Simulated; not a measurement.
# InRbI3, PBE: a self-consistent calculation at fixed positions

Program: an electronic-structure code (development build), plane waves with its own PAW datasets. The cell is a known structure type with other elements put in, at an estimated volume. It was generated, and needn't be a real material.

## Input

Lengths are in Å, energies in eV and positions fractional. Keys for the starting density, mixing and convergence are left out.

```yaml
crystal:
  lattice:
    - [6.138993, 0.0, 0.0]
    - [0.0, 6.138993, 0.0]
    - [0.0, 0.0, 6.138993]
  atoms:
    - { symbol: In, position: [0.0, 0.0, 0.0] }
    - { symbol: Rb, position: [0.5, 0.5, 0.5] }
    - { symbol: I, position: [0.5, 0.0, 0.0] }
    - { symbol: I, position: [0.0, 0.5, 0.0] }
    - { symbol: I, position: [0.0, 0.0, 0.5] }
kpoints:
  mp_grid: { grid: [3, 3, 3], shift: [0.5, 0.5, 0.5] }
magnetization:
  spin_polarized: false
scf:
  occupations: { method: fermi_dirac }
  lower_state_search: "off"
hamiltonian:
  pseudopotentials: { kind: paw }
  xc: pbe
basis:
  ecutwfc: 420
```

## Result

- Free energy: -31408.3871 eV per cell, -6281.6774 eV per atom (its zero depends on the PAW datasets)
- Energy extrapolated to zero smearing: -31408.3565 eV per cell
- Valence electrons: 73
- k-points at the start of the run: 4
- Spin: not polarised

Electrons near each atom are the smooth valence density's integral over a sphere (radii in Å: In 1.40, Rb 1.40, I 1.40). The spheres may overlap, only waves up to 11 Å⁻¹ are summed, and the values aren't ionic charges.

| Atom | Electrons |
|---|---|
| In 1 | 11.29 |
| Rb 2 | 7.41 |
| I 3 | 15.09 |
| I 4 | 15.09 |
| I 5 | 15.09 |

Long-wave Fourier components of the smooth valence density, as its integral over the cell times exp(-iG·r), in electrons:

| h k l | d, Å | Re | Im |
|---|---|---|---|
| 0 0 1 | 6.139 | 18.8 | 0.00 |
| 0 1 0 | 6.139 | 18.8 | 0.00 |
| 1 0 0 | 6.139 | 18.8 | 0.00 |
| 0 1 1 | 4.341 | 2.39 | 0.00 |
| 0 1 -1 | 4.341 | 2.39 | 0.00 |
| 1 0 1 | 4.341 | 2.39 | 0.00 |
| 1 0 -1 | 4.341 | 2.39 | 0.00 |
| 1 1 0 | 4.341 | 2.39 | 0.00 |
| 1 -1 0 | 4.341 | 2.39 | 0.00 |
| 1 1 1 | 3.544 | -31.0 | 0.00 |
| 1 1 -1 | 3.544 | -31.0 | 0.00 |
| 1 -1 1 | 3.544 | -31.0 | 0.00 |
| 1 -1 -1 | 3.544 | -31.0 | 0.00 |
| 0 0 2 | 3.070 | 42.9 | 0.00 |

This state isn't known to be the ground state.
